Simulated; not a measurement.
# F6NaBiCs2, a composed functional: a self-consistent calculation at fixed positions

Program: an electronic-structure code (development build), plane waves with its own PAW datasets. The cell matches entry 1525828 of the Crystallography Open Database, at 1.020 times its volume per atom.

## Input

Lengths are in Å, energies in eV and positions fractional. Keys for the starting density, mixing and convergence are left out.

```yaml
crystal:
  lattice:
    - [0.0, 4.626235, 4.626235]
    - [4.626235, 0.0, 4.626235]
    - [4.626235, 4.626235, 0.0]
  atoms:
    - { symbol: F, position: [0.76, 0.24, 0.24] }
    - { symbol: F, position: [0.24, 0.76, 0.24] }
    - { symbol: F, position: [0.24, 0.76, 0.76] }
    - { symbol: F, position: [0.76, 0.24, 0.76] }
    - { symbol: F, position: [0.24, 0.24, 0.76] }
    - { symbol: F, position: [0.76, 0.76, 0.24] }
    - { symbol: Na, position: [0.5, 0.5, 0.5] }
    - { symbol: Bi, position: [0.0, 0.0, 0.0] }
    - { symbol: Cs, position: [0.25, 0.25, 0.25] }
    - { symbol: Cs, position: [0.75, 0.75, 0.75] }
kpoints:
  mp_grid: { grid: [2, 2, 2], shift: [0, 0, 0] }
magnetization:
  spin_polarized: false
scf:
  occupations: { method: fermi_dirac, width: 0.02 }
hamiltonian:
  pseudopotentials: { kind: paw }
  xc:
    exchange: pbe
    correlation: pbe
    exx: { coeff: 0.391, omega: 0.118 }
basis:
  ecutwfc: 420
```

## Result

The hybrid ran on the mesh above. Its free energy and density were then corrected to a 4×4×4 mesh, by adding the change that a PBE run showed between the two meshes.

- Free energy: -30104.2470 eV per cell, -3010.4247 eV per atom (its zero depends on the PAW datasets)
- Valence electrons: 84
- k-points at the start of the run: 3
- Spin: not polarised

Electrons near each atom are the smooth valence density's integral over a sphere (radii in Å: F 0.96, Na 1.40, Bi 1.40, Cs 1.40). The spheres may overlap, only waves up to 11 Å⁻¹ are summed, and the values aren't ionic charges.

| Atom | Electrons |
|---|---|
| F 1 | 6.76 |
| F 2 | 6.76 |
| F 3 | 6.76 |
| F 4 | 6.76 |
| F 5 | 6.76 |
| F 6 | 6.76 |
| Na 7 | 8.25 |
| Bi 8 | 12.65 |
| Cs 9 | 6.69 |
| Cs 10 | 6.69 |

Long-wave Fourier components of the smooth valence density, as its integral over the cell times exp(-iG·r), in electrons:

| h k l | d, Å | Re | Im |
|---|---|---|---|
| 0 0 1 | 5.342 | 6.17 | 0.00 |
| 0 1 0 | 5.342 | 6.17 | 0.00 |
| 1 0 0 | 5.342 | 6.17 | 0.00 |
| 1 1 1 | 5.342 | 6.17 | 0.00 |
| 0 1 1 | 4.626 | 20.6 | 0.00 |
| 1 0 1 | 4.626 | 20.6 | 0.00 |
| 1 1 0 | 4.626 | 20.6 | 0.00 |
| 0 1 -1 | 3.271 | 11.0 | 0.00 |
| 1 0 -1 | 3.271 | 11.0 | 0.00 |
| 1 1 2 | 3.271 | 11.0 | 0.00 |
| 1 -1 0 | 3.271 | 11.0 | 0.00 |
| 1 2 1 | 3.271 | 11.0 | 0.00 |
| 2 1 1 | 3.271 | 11.0 | 0.00 |
| 0 1 2 | 2.790 | 0.15 | 0.00 |

This state isn't known to be the ground state.
